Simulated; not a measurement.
# FePt3C4Pr2, a composed functional: a self-consistent calculation at fixed positions

Program: an electronic-structure code (development build), plane waves with its own PAW datasets. The cell is a stack of two films. It was generated, and needn't be a real material.

## Input

Lengths are in Å, energies in eV and positions fractional. Keys for the starting density, mixing and convergence are left out.

```yaml
crystal:
  lattice:
    - [3.739188, -0.028611, 0.011561]
    - [0.028017, -3.588513, 0.009942]
    - [0.032762, -0.028771, 10.45062]
  atoms:
    - { symbol: Fe, position: [0.71619, 0.279156, 0.258774] }
    - { symbol: Pt, position: [0.209416, 0.265428, 0.090543] }
    - { symbol: Pt, position: [0.692551, 0.76876, 0.089997] }
    - { symbol: Pt, position: [0.205793, 0.763589, 0.26517] }
    - { symbol: C, position: [0.797372, 0.309441, 0.423621] }
    - { symbol: C, position: [0.249994, 0.229374, 0.700505] }
    - { symbol: C, position: [0.210486, 0.246277, 0.522569] }
    - { symbol: C, position: [0.264208, 0.773661, 0.796008] }
    - { symbol: Pr, position: [0.77444, 0.287679, 0.903301] }
    - { symbol: Pr, position: [0.77084, 0.705717, 0.607506] }
kpoints:
  mp_grid: { grid: [5, 5, 2], shift: [0.0, 0.5, 0.5] }
magnetization:
  spin_polarized: false
scf:
  occupations: { method: fermi_dirac }
  lower_state_search: "off"
hamiltonian:
  pseudopotentials: { kind: paw }
  xc:
    exchange: { pbe: { weight: 1.0, kappa: 0.992, mu: 0.1994 } }
    correlation: pbe
basis:
  ecutwfc: 420
```

## Result

- Free energy: -56787.6561 eV per cell, -5678.7656 eV per atom (its zero depends on the PAW datasets)
- Energy extrapolated to zero smearing: -56787.3177 eV per cell
- Valence electrons: 112
- k-points at the start of the run: 25
- Spin: not polarised

Electrons near each atom are the smooth valence density's integral over a sphere (radii in Å: Fe 1.40, Pt 1.40, C 1.06, Pr 1.40). The spheres may overlap, only waves up to 11 Å⁻¹ are summed, and the values aren't ionic charges.

| Atom | Electrons |
|---|---|
| Fe 1 | 16.60 |
| Pt 2 | 17.61 |
| Pt 3 | 17.60 |
| Pt 4 | 17.20 |
| C 5 | 3.65 |
| C 6 | 3.50 |
| C 7 | 3.46 |
| C 8 | 3.42 |
| Pr 9 | 10.77 |
| Pr 10 | 10.54 |

Long-wave Fourier components of the smooth valence density, as its integral over the cell times exp(-iG·r), in electrons:

| h k l | d, Å | Re | Im |
|---|---|---|---|
| 0 0 1 | 10.450 | 19.7 | -30.6 |
| 0 0 2 | 5.225 | -11.0 | -21.5 |
| 1 0 0 | 3.739 | 2.86 | 8.54 |
| 0 1 0 | 3.588 | -4.76 | -5.08 |
| 1 0 1 | 3.527 | -3.85 | 1.35 |
| 1 0 -1 | 3.513 | -0.99 | 0.19 |
| 0 0 3 | 3.483 | 1.09 | 7.51 |
| 0 1 1 | 3.399 | -0.02 | -4.26 |
| 0 1 -1 | 3.388 | 2.44 | -4.56 |
| 1 0 2 | 3.050 | -1.44 | 6.78 |
| 1 0 -2 | 3.032 | 2.42 | 3.52 |
| 0 1 2 | 2.965 | 7.34 | -4.07 |
| 0 1 -2 | 2.950 | -8.19 | -2.78 |
| 0 0 4 | 2.613 | 2.04 | -18.3 |

This state isn't known to be the ground state.
